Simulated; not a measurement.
# TiO, PBEsol with spin-orbit coupling: a self-consistent calculation at fixed positions

Program: an electronic-structure code (development build), plane waves with its own PAW datasets. The cell is a crystal's, with a point defect. It was generated, and needn't be a real material.

## Input

Lengths are in Å, energies in eV and positions fractional. Keys for the starting density, mixing and convergence are left out.

```yaml
crystal:
  lattice:
    - [0.03989, 2.045773, 2.077533]
    - [2.119758, 0.001833, 2.11559]
    - [2.13242, 2.096492, -0.010829]
  atoms:
    - { symbol: Ti, position: [0.013696, 0.005427, 0.989967], spin: 1, spin_axis: [0.71308, 0.70107, -0.00362] }
    - { symbol: O, position: [0.522048, 0.506399, 0.46078] }
kpoints:
  mp_grid: { grid: [7, 7, 7], shift: [0.0, 0.5, 0.0] }
magnetization:
  noncollinear: true
  spin_orbit: true
scf:
  occupations: { method: fermi_dirac }
hamiltonian:
  pseudopotentials: { kind: paw_fr }
  xc: pbesol
basis:
  ecutwfc: 420
```

## Result

- Free energy: -3037.1097 eV per cell, -1518.5549 eV per atom (its zero depends on the PAW datasets)
- Energy extrapolated to zero smearing: -3037.0874 eV per cell
- Valence electrons: 18
- k-points at the start of the run: 343
- Spin: spinor wavefunctions, with every site's spin moment under 0.01 μB

Electrons near each atom are the smooth valence density's integral over a sphere (radii in Å: Ti 1.40, O 0.95). The spheres may overlap, only waves up to 11 Å⁻¹ are summed, and the values aren't ionic charges.

| Atom | Electrons |
|---|---|
| Ti 1 | 11.74 |
| O 2 | 5.82 |

Long-wave Fourier components of the smooth valence density, as its integral over the cell times exp(-iG·r), in electrons:

| h k l | d, Å | Re | Im |
|---|---|---|---|
| 0 0 1 | 2.445 | 2.47 | -0.55 |
| 1 1 1 | 2.428 | 2.34 | -0.61 |
| 0 1 0 | 2.425 | 2.34 | -0.06 |
| 1 0 0 | 2.367 | 2.27 | 0.00 |
| 0 1 1 | 2.106 | 8.33 | 0.81 |
| 1 1 0 | 2.101 | 8.29 | -1.19 |
| 1 0 1 | 2.069 | 8.18 | 0.22 |
| 1 2 1 | 1.497 | 4.78 | -0.22 |
| 1 1 2 | 1.495 | 4.68 | 0.59 |
| 0 1 -1 | 1.492 | 4.66 | -0.80 |
| 1 0 -1 | 1.478 | 4.49 | -1.10 |
| 1 -1 0 | 1.458 | 4.48 | -0.31 |
| 2 1 1 | 1.457 | 4.46 | -0.52 |
| 1 2 2 | 1.278 | 0.84 | -0.37 |

This state isn't known to be the ground state.
